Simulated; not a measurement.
# C3NH3I, PBE0: a self-consistent calculation at fixed positions

Program: an electronic-structure code (development build), plane waves with its own PAW datasets. The system is an isolated atom, molecule or cluster in a periodic box.

## Input

Lengths are in Å, energies in eV and positions fractional. Keys for the starting density, mixing and convergence are left out.

```yaml
crystal:
  lattice:
    - [13.335517, 0.0, 0.0]
    - [0.0, 10.314833, 0.0]
    - [0.0, 0.0, 9.51938]
  atoms:
    - { symbol: C, position: [0.437455556, 0.540216511, 0.442339936] }
    - { symbol: C, position: [0.523439452, 0.551571204, 0.466796221] }
    - { symbol: "N", position: [0.332941419, 0.529621403, 0.402489879], spin: 1.0 }
    - { symbol: C, position: [0.634429871, 0.564765657, 0.504573678] }
    - { symbol: H, position: [0.301082405, 0.463698264, 0.475857851] }
    - { symbol: H, position: [0.676125298, 0.609514861, 0.422972018] }
    - { symbol: H, position: [0.641226894, 0.624151154, 0.597510121] }
    - { symbol: I, position: [0.698917595, 0.375848846, 0.550312909] }
kpoints:
  mp_grid: { grid: [1, 1, 1], shift: [0, 0, 0] }
magnetization:
  spin_polarized: true
scf:
  occupations: { method: fermi_dirac }
hamiltonian:
  pseudopotentials: { kind: paw }
  xc: pbe0
basis:
  ecutwfc: 420
```

## Result

- Free energy: -8696.8786 eV per cell, -1087.1098 eV per atom (its zero depends on the PAW datasets)
- Valence electrons: 37
- k-points at the start of the run: 1
- Spin: collinear
- Total spin moment of the cell: about 1.0 μB

Electrons near each atom are the smooth valence density's integral over a sphere (radii in Å: C 1.06, N 1.02, H 0.66, I 1.40). The spheres may overlap, only waves up to 11 Å⁻¹ are summed, and the values aren't ionic charges. The spin moments are the program's own, from other spheres that don't overlap.

| Atom | Electrons | Spin moment, μB |
|---|---|---|
| C 1 | 4.68 | -0.04 |
| C 2 | 4.59 | 0.09 |
| N 3 | 4.96 | 0.22 |
| C 4 | 4.38 | -0.01 |
| H 5 | 0.88 | -0.01 |
| H 6 | 0.91 | 0.00 |
| H 7 | 0.88 | 0.01 |
| I 8 | 15.10 | 0.01 |

Long-wave Fourier components of the smooth valence density, as its integral over the cell times exp(-iG·r), in electrons:

| h k l | d, Å | Re | Im |
|---|---|---|---|
| 1 0 0 | 13.335 | -19.0 | 14.0 |
| 0 1 0 | 10.315 | -29.4 | -5.77 |
| 0 0 1 | 9.519 | -32.6 | 0.03 |
| 1 1 0 | 8.159 | 25.1 | -9.04 |
| 1 -1 0 | 8.159 | 6.58 | -8.00 |
| 1 0 1 | 7.748 | 9.18 | -11.4 |
| 1 0 -1 | 7.748 | 24.5 | -14.7 |
| 0 1 1 | 6.996 | 30.1 | 6.49 |
| 0 1 -1 | 6.996 | 21.6 | 4.00 |
| 2 0 0 | 6.668 | -10.2 | -8.05 |
| 1 1 1 | 6.195 | -17.9 | 9.12 |
| 1 1 -1 | 6.195 | -26.5 | 8.10 |
| 1 -1 1 | 6.195 | 1.80 | 3.33 |
| 1 -1 -1 | 6.195 | -13.5 | 12.1 |

This state isn't known to be the ground state.
